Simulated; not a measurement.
# LuSb, PBE: a self-consistent calculation at fixed positions

Program: an electronic-structure code (development build), plane waves with its own PAW datasets. The cell is a known structure type with other elements put in, then strained and with its atoms displaced. It was generated, and needn't be a real material.

## Input

Lengths are in Å, energies in eV and positions fractional. Keys for the starting density, mixing and convergence are left out.

```yaml
crystal:
  lattice:
    - [-0.016934, 2.952864, 3.010814]
    - [2.988694, -0.025767, 3.019647]
    - [3.01024, 2.983242, -0.047313]
  atoms:
    - { symbol: Lu, position: [0.911028, 0.985491, 0.054431] }
    - { symbol: Sb, position: [0.499076, 0.398197, 0.539682] }
kpoints:
  mp_grid: { grid: [5, 5, 5], shift: [0.5, 0.0, 0.5] }
magnetization:
  spin_polarized: false
scf:
  occupations: { method: fermi_dirac }
  lower_state_search: "off"
hamiltonian:
  pseudopotentials: { kind: paw }
  xc: pbe
basis:
  ecutwfc: 420
```

## Result

- Free energy: -21218.4645 eV per cell, -10609.2323 eV per atom (its zero depends on the PAW datasets)
- Energy extrapolated to zero smearing: -21218.4626 eV per cell
- Valence electrons: 40
- k-points at the start of the run: 63
- Spin: not polarised

Electrons near each atom are the smooth valence density's integral over a sphere (radii in Å: Lu 1.40, Sb 1.40). The spheres may overlap, only waves up to 11 Å⁻¹ are summed, and the values aren't ionic charges.

| Atom | Electrons |
|---|---|
| Lu 1 | 22.92 |
| Sb 2 | 13.42 |

Long-wave Fourier components of the smooth valence density, as its integral over the cell times exp(-iG·r), in electrons:

| h k l | d, Å | Re | Im |
|---|---|---|---|
| 0 0 1 | 3.512 | 7.75 | -3.76 |
| 0 1 0 | 3.479 | 10.4 | -4.34 |
| 1 0 0 | 3.466 | 5.67 | 9.80 |
| 1 1 1 | 3.440 | 8.39 | 1.75 |
| 1 1 0 | 3.038 | 21.0 | 15.9 |
| 0 1 1 | 3.008 | 24.8 | -0.85 |
| 1 0 1 | 2.981 | 25.3 | 1.53 |
| 1 0 -1 | 2.151 | 14.5 | 12.2 |
| 0 1 -1 | 2.148 | 16.2 | 10.6 |
| 1 2 1 | 2.124 | 15.5 | 10.5 |
| 1 1 2 | 2.119 | 19.4 | 0.46 |
| 1 -1 0 | 2.116 | 16.9 | 2.31 |
| 2 1 1 | 2.108 | 14.3 | 12.5 |
| 1 1 -1 | 1.843 | 3.03 | 5.59 |

This state isn't known to be the ground state.
